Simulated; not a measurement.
# Hf, B3LYP: a self-consistent calculation at fixed positions

Program: an electronic-structure code (development build), plane waves with its own PAW datasets. The system is an isolated atom, molecule or cluster in a periodic box.

## Input

Lengths are in Å, energies in eV and positions fractional. Keys for the starting density, mixing and convergence are left out.

```yaml
crystal:
  lattice:
    - [7.582721, 0.0, 0.0]
    - [0.0, 7.536773, 0.0]
    - [0.0, 0.0, 7.455576]
  atoms:
    - { symbol: Hf, position: [0.5, 0.5, 0.5], spin: 2.0 }
kpoints:
  mp_grid: { grid: [1, 1, 1], shift: [0, 0, 0] }
magnetization:
  spin_polarized: true
scf:
  occupations: { method: fermi_dirac, width: 0.0448 }
hamiltonian:
  pseudopotentials: { kind: paw }
  xc: b3lyp
basis:
  ecutwfc: 420
```

## Result

- Free energy: -15728.5790 eV per cell, -15728.5790 eV per atom (its zero depends on the PAW datasets)
- Energy extrapolated to zero smearing: -15728.5790 eV per cell
- Valence electrons: 26
- k-points at the start of the run: 1
- Spin: collinear
- Total spin moment of the cell: about 2.0 μB

Electrons near each atom are the smooth valence density's integral over a sphere (radii in Å: Hf 1.40). The spheres may overlap, only waves up to 11 Å⁻¹ are summed, and the values aren't ionic charges. The spin moments are the program's own, from other spheres that don't overlap.

| Atom | Electrons | Spin moment, μB |
|---|---|---|
| Hf 1 | 23.67 | 1.99 |

Long-wave Fourier components of the smooth valence density, as its integral over the cell times exp(-iG·r), in electrons:

| h k l | d, Å | Re | Im |
|---|---|---|---|
| 1 0 0 | 7.583 | -23.9 | 0.00 |
| 0 1 0 | 7.537 | -23.9 | 0.00 |
| 0 0 1 | 7.456 | -23.9 | 0.00 |
| 1 1 0 | 5.346 | 22.2 | 0.00 |
| 1 -1 0 | 5.346 | 22.2 | 0.00 |
| 1 0 1 | 5.316 | 22.2 | 0.00 |
| 1 0 -1 | 5.316 | 22.2 | 0.00 |
| 0 1 1 | 5.300 | 22.2 | 0.00 |
| 0 1 -1 | 5.300 | 22.2 | 0.00 |
| 1 1 1 | 4.344 | -20.8 | 0.00 |
| 1 1 -1 | 4.344 | -20.8 | 0.00 |
| 1 -1 1 | 4.344 | -20.8 | 0.00 |
| 1 -1 -1 | 4.344 | -20.8 | 0.00 |
| 2 0 0 | 3.791 | 19.8 | 0.00 |

This state isn't known to be the ground state.
